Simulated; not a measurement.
# Pd4Sm4Pb2, PBE: a self-consistent calculation at fixed positions

Program: an electronic-structure code (development build), plane waves with its own PAW datasets. The cell is strained, with displaced atoms. It was generated, and needn't be a real material.

## Input

Lengths are in Å, energies in eV and positions fractional. Keys for the starting density, mixing and convergence are left out.

```yaml
crystal:
  lattice:
    - [8.045428, -0.013692, -0.025273]
    - [-0.013692, 8.05929, -0.030291]
    - [-0.012164, -0.014579, 3.869316]
  atoms:
    - { symbol: Pd, position: [0.335777, 0.875462, 0.971236] }
    - { symbol: Pd, position: [0.128624, 0.351868, 0.020832] }
    - { symbol: Pd, position: [0.623061, 0.133151, 0.940454] }
    - { symbol: Pd, position: [0.88175, 0.611669, 0.041775] }
    - { symbol: Sm, position: [0.179729, 0.640521, 0.535798] }
    - { symbol: Sm, position: [0.356202, 0.172464, 0.493045] }
    - { symbol: Sm, position: [0.816308, 0.316423, 0.495989] }
    - { symbol: Sm, position: [0.710541, 0.807725, 0.476971] }
    - { symbol: Pb, position: [0.045102, 0.983363, 0.009393] }
    - { symbol: Pb, position: [0.474069, 0.49628, 0.933479] }
kpoints:
  mp_grid: { grid: [3, 3, 5], shift: [0.5, 0.0, 0.0] }
magnetization:
  spin_polarized: false
scf:
  occupations: { method: fermi_dirac }
  lower_state_search: "off"
hamiltonian:
  pseudopotentials: { kind: paw }
  xc: pbe
basis:
  ecutwfc: 420
```

## Result

- Free energy: -84670.7499 eV per cell, -8467.0750 eV per atom (its zero depends on the PAW datasets)
- Energy extrapolated to zero smearing: -84669.1211 eV per cell
- Valence electrons: 164
- k-points at the start of the run: 23
- Spin: not polarised

Electrons near each atom are the smooth valence density's integral over a sphere (radii in Å: Pd 1.40, Sm 1.40, Pb 1.40). The spheres may overlap, only waves up to 11 Å⁻¹ are summed, and the values aren't ionic charges.

| Atom | Electrons |
|---|---|
| Pd 1 | 17.35 |
| Pd 2 | 17.27 |
| Pd 3 | 17.30 |
| Pd 4 | 17.31 |
| Sm 5 | 13.74 |
| Sm 6 | 13.74 |
| Sm 7 | 13.70 |
| Sm 8 | 13.68 |
| Pb 9 | 12.12 |
| Pb 10 | 12.08 |

Long-wave Fourier components of the smooth valence density, as its integral over the cell times exp(-iG·r), in electrons:

| h k l | d, Å | Re | Im |
|---|---|---|---|
| 0 1 0 | 8.059 | -2.92 | -3.56 |
| 1 0 0 | 8.045 | 2.54 | -6.30 |
| 1 -1 0 | 5.704 | -18.2 | -9.08 |
| 1 1 0 | 5.684 | -16.0 | 3.95 |
| 0 2 0 | 4.029 | -7.81 | -2.32 |
| 2 0 0 | 4.023 | -15.0 | 1.32 |
| 0 0 1 | 3.869 | 29.1 | 5.53 |
| 1 -2 0 | 3.608 | -8.88 | -13.5 |
| 2 -1 0 | 3.604 | 7.40 | 2.39 |
| 1 2 0 | 3.598 | 11.5 | -2.46 |
| 2 1 0 | 3.594 | -13.6 | -13.4 |
| 0 1 -1 | 3.498 | 0.76 | -2.73 |
| 1 0 -1 | 3.495 | 0.37 | 1.75 |
| 1 0 1 | 3.478 | 7.27 | -19.8 |

This state isn't known to be the ground state.
